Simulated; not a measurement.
# Te4Se2La2, PBE: a self-consistent calculation at fixed positions

Program: an electronic-structure code (development build), plane waves with its own PAW datasets. The cell is strained, with displaced atoms. It was generated, and needn't be a real material.

## Input

Lengths are in Å, energies in eV and positions fractional. Keys for the starting density, mixing and convergence are left out.

```yaml
crystal:
  lattice:
    - [4.31717, -0.091767, 0.129589]
    - [2.429915, -12.431945, 0.222465]
    - [-0.12995, 0.053475, -4.421408]
  atoms:
    - { symbol: Te, position: [0.86528, 0.174602, 0.767061] }
    - { symbol: Te, position: [0.110165, 0.837728, 0.230699] }
    - { symbol: Te, position: [0.481477, 0.842519, 0.751883] }
    - { symbol: Te, position: [0.399986, 0.149328, 0.228182] }
    - { symbol: Se, position: [0.29764, 0.389216, 0.724683] }
    - { symbol: Se, position: [0.6972, 0.610288, 0.317247] }
    - { symbol: La, position: [0.149817, 0.642553, 0.748758] }
    - { symbol: La, position: [0.862045, 0.363438, 0.275966] }
kpoints:
  mp_grid: { grid: [4, 2, 4], shift: [0.5, 0.0, 0.0] }
magnetization:
  spin_polarized: false
scf:
  occupations: { method: gaussian, width: 0.0107 }
  lower_state_search: "off"
hamiltonian:
  pseudopotentials: { kind: paw }
  xc: pbe
basis:
  ecutwfc: 420
```

## Result

- Free energy: -51365.7797 eV per cell, -6420.7225 eV per atom (its zero depends on the PAW datasets)
- Energy extrapolated to zero smearing: -51365.7797 eV per cell
- Valence electrons: 118
- k-points at the start of the run: 16
- Spin: not polarised

Electrons near each atom are the smooth valence density's integral over a sphere (radii in Å: Te 1.40, Se 1.40, La 1.40). The spheres may overlap, only waves up to 11 Å⁻¹ are summed, and the values aren't ionic charges.

| Atom | Electrons |
|---|---|
| Te 1 | 14.08 |
| Te 2 | 14.17 |
| Te 3 | 14.16 |
| Te 4 | 14.06 |
| Se 5 | 15.15 |
| Se 6 | 15.16 |
| La 7 | 8.27 |
| La 8 | 8.26 |

Long-wave Fourier components of the smooth valence density, as the integral over the cell of the density times exp(-iG·r), in electrons:

| h k l | d, Å | Re | Im |
|---|---|---|---|
| 0 1 0 | 12.375 | -4.37 | 0.05 |
| 0 2 0 | 6.188 | -21.7 | 0.70 |
| 0 0 1 | 4.415 | -4.14 | 1.21 |
| 1 1 0 | 4.275 | -0.97 | -6.49 |
| 1 0 0 | 4.215 | -4.63 | -7.44 |
| 0 1 -1 | 4.189 | 1.37 | -0.60 |
| 0 1 1 | 4.128 | 16.2 | -4.27 |
| 0 3 0 | 4.125 | -22.3 | 0.40 |
| 1 2 0 | 3.887 | 19.1 | 2.17 |
| 1 -1 0 | 3.755 | -2.75 | -2.66 |
| 0 2 -1 | 3.633 | 11.4 | 3.94 |
| 0 2 1 | 3.555 | -17.3 | -1.58 |
| 1 3 0 | 3.320 | -13.3 | 7.02 |
| 1 -2 0 | 3.184 | -24.8 | 0.40 |

This state isn't known to be the ground state.
